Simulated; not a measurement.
# Sr2Cu3S2O2, PBE0: a self-consistent calculation at fixed positions

Program: an electronic-structure code (development build), plane waves with its own PAW datasets. The cell matches entry 1521705 of the Crystallography Open Database, at 0.986 times its volume per atom.

## Input

Lengths are in Å, energies in eV and positions fractional. Keys for the starting density, mixing and convergence are left out.

```yaml
crystal:
  lattice:
    - [0.0, 3.903458, 0.0]
    - [3.903458, 0.0, 0.0]
    - [1.951729, 1.951729, -9.070313]
  atoms:
    - { symbol: Sr, position: [0.5921, 0.5921, 0.8158] }
    - { symbol: Sr, position: [0.4079, 0.4079, 0.1842] }
    - { symbol: Cu, position: [0.0, 0.0, 0.0] }
    - { symbol: S, position: [0.171, 0.171, 0.658] }
    - { symbol: S, position: [0.829, 0.829, 0.342] }
    - { symbol: Cu, position: [0.25, 0.75, 0.5] }
    - { symbol: Cu, position: [0.75, 0.25, 0.5] }
    - { symbol: O, position: [0.0, 0.5, 0.0] }
    - { symbol: O, position: [0.5, 0.0, 0.0] }
kpoints:
  mp_grid: { grid: [4, 4, 1], shift: [0, 0, 0] }
magnetization:
  spin_polarized: false
scf:
  occupations: { method: fermi_dirac }
hamiltonian:
  pseudopotentials: { kind: paw }
  xc: pbe0
basis:
  ecutwfc: 420
```

## Result

The hybrid ran on the mesh above. Its free energy and density were then corrected to a 5×5×2 mesh, by adding the change that a PBE run showed between the two meshes.

- Free energy: -29913.6947 eV per cell, -3323.7439 eV per atom (its zero depends on the PAW datasets)
- Valence electrons: 101
- k-points at the start of the run: 7
- Spin: not polarised

Electrons near each atom are the smooth valence density's integral over a sphere (radii in Å: Sr 1.40, Cu 1.40, S 1.32, O 0.95). The spheres may overlap, only waves up to 11 Å⁻¹ are summed, and the values aren't ionic charges.

| Atom | Electrons |
|---|---|
| Sr 1 | 8.08 |
| Sr 2 | 8.08 |
| Cu 3 | 19.16 |
| S 4 | 5.49 |
| S 5 | 5.49 |
| Cu 6 | 18.66 |
| Cu 7 | 18.66 |
| O 8 | 5.72 |
| O 9 | 5.72 |

Long-wave Fourier components of the smooth valence density, as its integral over the cell times exp(-iG·r), in electrons:

| h k l | d, Å | Re | Im |
|---|---|---|---|
| 0 0 1 | 9.070 | -5.47 | 0.00 |
| 0 0 2 | 4.535 | 48.4 | 0.00 |
| 0 1 0 | 3.816 | 9.43 | 0.00 |
| 0 1 1 | 3.816 | 9.43 | 0.00 |
| 1 0 0 | 3.816 | 9.43 | 0.00 |
| 1 0 1 | 3.816 | 9.43 | 0.00 |
| 0 1 2 | 3.280 | 10.6 | 0.00 |
| 0 1 -1 | 3.280 | 10.6 | 0.00 |
| 1 0 2 | 3.280 | 10.6 | 0.00 |
| 1 0 -1 | 3.280 | 10.6 | 0.00 |
| 0 0 3 | 3.023 | -9.21 | 0.00 |
| 1 1 1 | 2.760 | -9.89 | 0.00 |
| 1 -1 0 | 2.760 | -9.89 | 0.00 |
| 0 1 3 | 2.658 | 23.8 | 0.00 |

This state isn't known to be the ground state.
